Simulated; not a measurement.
# BiRu2Sb2, a composed functional: a self-consistent calculation at fixed positions

Program: an electronic-structure code (development build), plane waves with its own PAW datasets. The cell is a known structure type with other elements put in, at an estimated volume. It was generated, and needn't be a real material.

## Input

Lengths are in Å, energies in eV and positions fractional. Keys for the starting density, mixing and convergence are left out.

```yaml
crystal:
  lattice:
    - [-2.15029054, 3.44209447, 4.43257272]
    - [4.30058108, 0.0, 0.0]
    - [2.15029054, 3.44209447, -4.43257272]
  atoms:
    - { symbol: Bi, position: [0.0, 0.0, 0.0] }
    - { symbol: Ru, position: [0.72021, 0.22021, 0.27979] }
    - { symbol: Ru, position: [0.27979, 0.77979, 0.72021] }
    - { symbol: Sb, position: [0.7016, 0.5, 0.7016] }
    - { symbol: Sb, position: [0.2984, 0.5, 0.2984] }
kpoints:
  mp_grid: { grid: [4, 5, 4], shift: [0.5, 0.0, 0.5] }
magnetization:
  spin_polarized: false
scf:
  occupations: { method: fermi_dirac, width: 0.1241 }
  lower_state_search: "off"
hamiltonian:
  pseudopotentials: { kind: paw }
  xc: { exchange: { pbe: 0.72, b88: 0.28 }, correlation: lyp }
basis:
  ecutwfc: 420
```

## Result

- Free energy: -37121.3881 eV per cell, -7424.2776 eV per atom (its zero depends on the PAW datasets)
- Energy extrapolated to zero smearing: -37121.1473 eV per cell
- Valence electrons: 77
- k-points at the start of the run: 26
- Spin: not polarised

Electrons near each atom are the smooth valence density's integral over a sphere (radii in Å: Bi 1.40, Ru 1.40, Sb 1.40). The spheres may overlap, only waves up to 11 Å⁻¹ are summed, and the values aren't ionic charges.

| Atom | Electrons |
|---|---|
| Bi 1 | 12.84 |
| Ru 2 | 14.68 |
| Ru 3 | 14.68 |
| Sb 4 | 13.08 |
| Sb 5 | 13.08 |

Long-wave Fourier components of the smooth valence density, as its integral over the cell times exp(-iG·r), in electrons:

| h k l | d, Å | Re | Im |
|---|---|---|---|
| 0 0 1 | 5.437 | -0.51 | 0.00 |
| 1 0 0 | 5.437 | -0.51 | 0.00 |
| 1 0 -1 | 4.433 | 10.2 | 0.00 |
| 0 1 0 | 3.869 | -6.98 | 0.00 |
| 1 -1 -1 | 3.869 | -6.98 | 0.00 |
| 0 1 1 | 3.647 | -6.94 | 0.00 |
| 1 -1 0 | 3.647 | -6.94 | 0.00 |
| 1 0 1 | 3.442 | 14.5 | 0.00 |
| 0 1 -1 | 2.816 | 29.3 | 0.00 |
| 1 1 0 | 2.816 | 29.3 | 0.00 |
| 1 -1 -2 | 2.816 | 29.3 | 0.00 |
| 2 -1 -1 | 2.816 | 29.3 | 0.00 |
| 0 0 2 | 2.719 | -22.7 | 0.00 |
| 2 0 0 | 2.719 | -22.7 | 0.00 |

This state isn't known to be the ground state.
